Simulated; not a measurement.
# SbSe4Na3, r2SCAN: a self-consistent calculation at fixed positions

Program: an electronic-structure code (development build), plane waves with its own PAW datasets. The cell is strained, with displaced atoms. It was generated, and needn't be a real material.

## Input

Lengths are in Å, energies in eV and positions fractional. Keys for the starting density, mixing and convergence are left out.

```yaml
crystal:
  lattice:
    - [-3.788983, 3.86746, 3.767824]
    - [3.783821, -3.870655, 3.765858]
    - [3.752223, 3.833895, -3.771019]
  atoms:
    - { symbol: Sb, position: [0.979135, 0.984775, 0.00614] }
    - { symbol: Se, position: [0.433662, 0.417116, 0.444339] }
    - { symbol: Se, position: [0.621682, 0.00533, 0.003505] }
    - { symbol: Se, position: [0.981321, 0.978887, 0.574921] }
    - { symbol: Se, position: [0.003356, 0.632453, 0.004878] }
    - { symbol: Na, position: [0.997491, 0.469884, 0.485705] }
    - { symbol: Na, position: [0.473785, 0.971257, 0.509403] }
    - { symbol: Na, position: [0.479117, 0.507113, 0.00025] }
kpoints:
  mp_grid: { grid: [4, 4, 4], shift: [0.0, 0.5, 0.0] }
magnetization:
  spin_polarized: false
scf:
  occupations: { method: fermi_dirac, width: 0.1322 }
  lower_state_search: "off"
hamiltonian:
  pseudopotentials: { kind: paw }
  xc: r2scan
basis:
  ecutwfc: 500
```

## Result

- Free energy: -32883.4070 eV per cell, -4110.4259 eV per atom (its zero depends on the PAW datasets)
- Energy extrapolated to zero smearing: -32883.3895 eV per cell
- Valence electrons: 106
- k-points at the start of the run: 32
- Spin: not polarised

Electrons near each atom are the smooth valence density's integral over a sphere (radii in Å: Sb 1.40, Se 1.40, Na 1.40). The spheres may overlap, only waves up to 11 Å⁻¹ are summed, and the values aren't ionic charges.

| Atom | Electrons |
|---|---|
| Sb 1 | 13.08 |
| Se 2 | 14.87 |
| Se 3 | 15.09 |
| Se 4 | 14.89 |
| Se 5 | 15.09 |
| Na 6 | 8.18 |
| Na 7 | 8.18 |
| Na 8 | 8.16 |

Long-wave Fourier components of the smooth valence density, as the integral over the cell of the density times exp(-iG·r), in electrons:

| h k l | d, Å | Re | Im |
|---|---|---|---|
| 1 -1 0 | 5.412 | 12.3 | 0.81 |
| 0 1 -1 | 5.388 | 11.0 | 5.21 |
| 1 0 0 | 5.383 | 9.37 | 4.76 |
| 0 0 1 | 5.360 | 6.56 | 0.09 |
| 1 0 -1 | 5.332 | 10.0 | 6.09 |
| 0 1 0 | 5.324 | 10.6 | 6.17 |
| 1 -1 1 | 3.850 | -9.33 | 2.63 |
| 1 -1 -1 | 3.768 | -8.49 | -0.74 |
| 1 1 -1 | 3.767 | -6.04 | 9.67 |
| 1 -2 1 | 3.131 | -4.85 | 20.0 |
| 2 -1 0 | 3.131 | -4.14 | -20.2 |
| 0 1 -2 | 3.112 | -0.59 | 23.7 |
| 1 0 1 | 3.109 | 3.25 | 19.1 |
| 2 -1 -1 | 3.098 | -2.49 | -29.1 |

This state isn't known to be the ground state.
